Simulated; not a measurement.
# Na2As4In2K3La, PBE: a self-consistent calculation at fixed positions

Program: an electronic-structure code (development build), plane waves with its own PAW datasets. The cell is a crystal's, with a point defect. It was generated, and needn't be a real material.

## Input

Lengths are in Å, energies in eV and positions fractional. Keys for the starting density, mixing and convergence are left out.

```yaml
crystal:
  lattice:
    - [-0.336325, -0.016198, 6.717031]
    - [6.67925, 0.178463, -0.33573]
    - [3.709263, 7.894564, -3.544635]
  atoms:
    - { symbol: Na, position: [0.256342, 0.977935, 0.026445] }
    - { symbol: Na, position: [0.746691, 0.961643, 0.000868] }
    - { symbol: As, position: [0.626608, 0.617337, 0.203772] }
    - { symbol: As, position: [0.372401, 0.4198, 0.793186] }
    - { symbol: As, position: [0.940133, 0.817933, 0.83404] }
    - { symbol: As, position: [0.10403, 0.216114, 0.175378] }
    - { symbol: In, position: [0.711314, 0.512927, 0.00072] }
    - { symbol: In, position: [0.247641, 0.455364, 0.006823] }
    - { symbol: K, position: [0.867272, 0.438191, 0.66023] }
    - { symbol: La, position: [0.148314, 0.56434, 0.362646] }
    - { symbol: K, position: [0.690672, 0.036486, 0.381699] }
    - { symbol: K, position: [0.299097, 0.96617, 0.634846] }
kpoints:
  mp_grid: { grid: [3, 3, 3], shift: [0.0, 0.5, 0.5] }
magnetization:
  spin_polarized: false
scf:
  occupations: { method: cold, width: 0.0226 }
  lower_state_search: "off"
hamiltonian:
  pseudopotentials: { kind: paw }
  xc: pbe
basis:
  ecutwfc: 420
```

## Result

- Free energy: -44458.3976 eV per cell, -3704.8665 eV per atom (its zero depends on the PAW datasets)
- Energy extrapolated to zero smearing: -44458.3969 eV per cell
- Valence electrons: 142
- k-points at the start of the run: 14
- Spin: not polarised

Electrons near each atom are the smooth valence density's integral over a sphere (radii in Å: Na 1.40, As 1.40, In 1.40, K 1.40, La 1.40). The spheres may overlap, only waves up to 11 Å⁻¹ are summed, and the values aren't ionic charges.

| Atom | Electrons |
|---|---|
| Na 1 | 8.41 |
| Na 2 | 8.42 |
| As 3 | 14.08 |
| As 4 | 14.12 |
| As 5 | 14.04 |
| As 6 | 14.31 |
| In 7 | 11.59 |
| In 8 | 11.84 |
| K 9 | 7.86 |
| La 10 | 8.14 |
| K 11 | 7.83 |
| K 12 | 7.85 |

Long-wave Fourier components of the smooth valence density, as its integral over the cell times exp(-iG·r), in electrons:

| h k l | d, Å | Re | Im |
|---|---|---|---|
| 0 0 1 | 7.789 | 40.2 | -1.92 |
| 0 1 1 | 6.233 | -14.4 | 1.69 |
| 1 0 -1 | 6.150 | -5.04 | -2.46 |
| 1 0 0 | 6.147 | 6.50 | -4.82 |
| 0 1 0 | 6.002 | -18.9 | 2.87 |
| 1 -1 -1 | 4.971 | 11.4 | 0.79 |
| 1 1 0 | 4.497 | -8.81 | 0.28 |
| 1 -1 -2 | 4.268 | -14.3 | 0.21 |
| 0 1 2 | 4.200 | -1.81 | 0.86 |
| 1 -1 0 | 4.117 | 29.5 | 2.33 |
| 1 0 -2 | 4.104 | 4.56 | 0.80 |
| 1 0 1 | 4.101 | 6.64 | 1.42 |
| 0 1 -1 | 3.992 | -2.61 | 2.64 |
| 1 1 1 | 3.954 | -25.4 | 6.44 |

This state isn't known to be the ground state.
